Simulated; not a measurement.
# F6NaLuCs2, PBE0: a self-consistent calculation at fixed positions

Program: an electronic-structure code (development build), plane waves with its own PAW datasets. The cell is a known structure type with other elements put in, at an estimated volume. It was generated, and needn't be a real material.

## Input

Lengths are in Å, energies in eV and positions fractional. Keys for the starting density, mixing and convergence are left out.

```yaml
crystal:
  lattice:
    - [0.0, 4.40547, 4.40547]
    - [4.40547, 0.0, 4.40547]
    - [4.40547, 4.40547, 0.0]
  atoms:
    - { symbol: F, position: [0.785, 0.215, 0.215] }
    - { symbol: F, position: [0.215, 0.785, 0.215] }
    - { symbol: F, position: [0.215, 0.785, 0.785] }
    - { symbol: F, position: [0.785, 0.215, 0.785] }
    - { symbol: F, position: [0.215, 0.215, 0.785] }
    - { symbol: F, position: [0.785, 0.785, 0.215] }
    - { symbol: Na, position: [0.5, 0.5, 0.5] }
    - { symbol: Lu, position: [0.0, 0.0, 0.0] }
    - { symbol: Cs, position: [0.25, 0.25, 0.25] }
    - { symbol: Cs, position: [0.75, 0.75, 0.75] }
kpoints:
  mp_grid: { grid: [2, 2, 2], shift: [0, 0, 0] }
magnetization:
  spin_polarized: false
scf:
  occupations: { method: methfessel_paxton, width: 0.0648 }
hamiltonian:
  pseudopotentials: { kind: paw }
  xc: pbe0
basis:
  ecutwfc: 420
```

## Result

The hybrid ran on the mesh above. Its free energy and density were then corrected to a 4×4×4 mesh, by adding the change that a PBE run showed between the two meshes.

- Free energy: -32428.6586 eV per cell, -3242.8659 eV per atom (its zero depends on the PAW datasets)
- Valence electrons: 94
- k-points at the start of the run: 3
- Spin: not polarised

Electrons near each atom are the smooth valence density's integral over a sphere (radii in Å: F 0.96, Na 1.40, Lu 1.40, Cs 1.40). The spheres may overlap, only waves up to 11 Å⁻¹ are summed, and the values aren't ionic charges.

| Atom | Electrons |
|---|---|
| F 1 | 6.85 |
| F 2 | 6.85 |
| F 3 | 6.85 |
| F 4 | 6.85 |
| F 5 | 6.85 |
| F 6 | 6.85 |
| Na 7 | 8.20 |
| Lu 8 | 24.88 |
| Cs 9 | 6.71 |
| Cs 10 | 6.71 |

Long-wave Fourier components of the smooth valence density, as its integral over the cell times exp(-iG·r), in electrons:

| h k l | d, Å | Re | Im |
|---|---|---|---|
| 0 0 1 | 5.087 | 22.2 | 0.00 |
| 0 1 0 | 5.087 | 22.2 | 0.00 |
| 1 0 0 | 5.087 | 22.2 | 0.00 |
| 1 1 1 | 5.087 | 22.2 | 0.00 |
| 0 1 1 | 4.405 | 31.6 | 0.00 |
| 1 0 1 | 4.405 | 31.6 | 0.00 |
| 1 1 0 | 4.405 | 31.6 | 0.00 |
| 0 1 -1 | 3.115 | 21.7 | 0.00 |
| 1 0 -1 | 3.115 | 21.7 | 0.00 |
| 1 1 2 | 3.115 | 21.7 | 0.00 |
| 1 2 1 | 3.115 | 21.7 | 0.00 |
| 1 -1 0 | 3.115 | 21.7 | 0.00 |
| 2 1 1 | 3.115 | 21.7 | 0.00 |
| 0 1 2 | 2.657 | 7.94 | 0.00 |

This state isn't known to be the ground state.
